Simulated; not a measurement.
# Er2Ge2Ag2, a composed functional: a self-consistent calculation at fixed positions

Program: an electronic-structure code (development build), plane waves with its own PAW datasets. The cell is a known structure type with other elements put in, at an estimated volume. It was generated, and needn't be a real material.

## Input

Lengths are in Å, energies in eV and positions fractional. Keys for the starting density, mixing and convergence are left out.

```yaml
crystal:
  lattice:
    - [4.13691177, 0.0, 0.0]
    - [0.0, 4.13691177, 0.0]
    - [0.0, 0.0, 7.77751902]
  atoms:
    - { symbol: Er, position: [0.25, 0.25, 0.657] }
    - { symbol: Er, position: [0.75, 0.75, 0.343] }
    - { symbol: Ge, position: [0.25, 0.25, 0.254] }
    - { symbol: Ge, position: [0.75, 0.75, 0.746] }
    - { symbol: Ag, position: [0.75, 0.25, 0.0] }
    - { symbol: Ag, position: [0.25, 0.75, 0.0] }
kpoints:
  mp_grid: { grid: [4, 4, 3], shift: [0.0, 0.0, 0.5] }
magnetization:
  spin_polarized: false
scf:
  occupations: { method: fermi_dirac, width: 0.014 }
  lower_state_search: "off"
hamiltonian:
  pseudopotentials: { kind: paw }
  xc: { exchange: { rpbe: 0.59, rpw86: 0.41 }, correlation: lyp }
basis:
  ecutwfc: 420
```

## Result

- Free energy: -48068.1503 eV per cell, -8011.3584 eV per atom (its zero depends on the PAW datasets)
- Energy extrapolated to zero smearing: -48068.1324 eV per cell
- Valence electrons: 110
- k-points at the start of the run: 12
- Spin: not polarised

Electrons near each atom are the smooth valence density's integral over a sphere (radii in Å: Er 1.40, Ge 1.40, Ag 1.40). The spheres may overlap, only waves up to 11 Å⁻¹ are summed, and the values aren't ionic charges.

| Atom | Electrons |
|---|---|
| Er 1 | 20.01 |
| Er 2 | 20.01 |
| Ge 3 | 13.02 |
| Ge 4 | 13.02 |
| Ag 5 | 18.07 |
| Ag 6 | 18.07 |

Long-wave Fourier components of the smooth valence density, as its integral over the cell times exp(-iG·r), in electrons:

| h k l | d, Å | Re | Im |
|---|---|---|---|
| 0 0 1 | 7.777 | 12.4 | 0.00 |
| 0 0 2 | 3.889 | -5.90 | 0.00 |
| 0 1 1 | 3.652 | 5.57 | 0.00 |
| 0 1 -1 | 3.652 | -5.57 | 0.00 |
| 1 0 1 | 3.652 | 5.57 | 0.00 |
| 1 0 -1 | 3.652 | -5.57 | 0.00 |
| 1 1 0 | 2.925 | -22.9 | 0.00 |
| 1 -1 0 | 2.925 | 22.9 | 0.00 |
| 0 1 2 | 2.833 | -24.8 | 0.00 |
| 0 1 -2 | 2.833 | 24.8 | 0.00 |
| 1 0 2 | 2.833 | -24.8 | 0.00 |
| 1 0 -2 | 2.833 | 24.8 | 0.00 |
| 1 1 1 | 2.738 | 39.2 | 0.00 |
| 1 1 -1 | 2.738 | 39.2 | 0.00 |

A later search on this cell and these settings reached a state 1.8 meV per atom lower, so the state above isn't the ground state.
